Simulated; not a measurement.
# K2SbPO6, PBE: a self-consistent calculation at fixed positions

Program: an electronic-structure code (development build), plane waves with its own PAW datasets. The cell is a crystal's, with a point defect. It was generated, and needn't be a real material.

## Input

Lengths are in Å, energies in eV and positions fractional. Keys for the starting density, mixing and convergence are left out.

```yaml
crystal:
  lattice:
    - [2.081152, -4.762939, -0.10802]
    - [2.099324, -2.036291, -4.439429]
    - [4.728215, 4.799332, 0.104081]
  atoms:
    - { symbol: K, position: [0.680222, 0.64002, 0.096649] }
    - { symbol: K, position: [0.311537, 0.333929, 0.912935] }
    - { symbol: Sb, position: [0.320932, 0.890519, 0.492108] }
    - { symbol: P, position: [0.723836, 0.122502, 0.55507] }
    - { symbol: O, position: [0.811515, 0.724066, 0.664593] }
    - { symbol: O, position: [0.173812, 0.06916, 0.677261] }
    - { symbol: O, position: [0.406746, 0.487368, 0.658166] }
    - { symbol: O, position: [0.270572, 0.185426, 0.351852] }
    - { symbol: O, position: [0.872466, 0.905054, 0.323736] }
    - { symbol: O, position: [0.552474, 0.529288, 0.314736] }
kpoints:
  mp_grid: { grid: [5, 4, 3], shift: [0.0, 0.5, 0.0] }
magnetization:
  spin_polarized: false
scf:
  occupations: { method: methfessel_paxton, width: 0.0366 }
  lower_state_search: "off"
hamiltonian:
  pseudopotentials: { kind: paw }
  xc: pbe
basis:
  ecutwfc: 420
```

## Result

- Free energy: -13711.8155 eV per cell, -1371.1816 eV per atom (its zero depends on the PAW datasets)
- Energy extrapolated to zero smearing: -13711.8155 eV per cell
- Valence electrons: 74
- k-points at the start of the run: 30
- Spin: not polarised

Electrons near each atom are the smooth valence density's integral over a sphere (radii in Å: K 1.40, Sb 1.40, P 1.39, O 0.95). The spheres may overlap, only waves up to 11 Å⁻¹ are summed, and the values aren't ionic charges.

| Atom | Electrons |
|---|---|
| K 1 | 8.17 |
| K 2 | 8.12 |
| Sb 3 | 14.79 |
| P 4 | 4.50 |
| O 5 | 5.62 |
| O 6 | 5.87 |
| O 7 | 5.54 |
| O 8 | 5.89 |
| O 9 | 5.56 |
| O 10 | 5.55 |

Long-wave Fourier components of the smooth valence density, as the integral over the cell of the density times exp(-iG·r), in electrons:

| h k l | d, Å | Re | Im |
|---|---|---|---|
| 0 0 1 | 6.076 | -20.1 | -0.06 |
| 1 1 0 | 4.455 | -3.05 | -8.90 |
| 0 1 0 | 4.391 | 2.70 | 6.14 |
| 1 0 -1 | 4.290 | -6.68 | 6.55 |
| 1 1 -1 | 4.097 | -3.41 | 9.33 |
| 0 1 1 | 4.043 | -11.7 | -6.77 |
| 1 0 0 | 3.986 | -12.0 | -9.64 |
| 1 1 1 | 3.238 | -10.9 | 5.20 |
| 0 1 -1 | 3.216 | -16.6 | -4.65 |
| 1 0 -2 | 3.164 | -14.7 | -6.88 |
| 0 0 2 | 3.038 | 0.22 | -0.63 |
| 1 1 -2 | 2.852 | 5.90 | -5.48 |
| 0 1 2 | 2.832 | 14.1 | 5.93 |
| 1 0 1 | 2.821 | 7.81 | 9.69 |

This state isn't known to be the ground state.
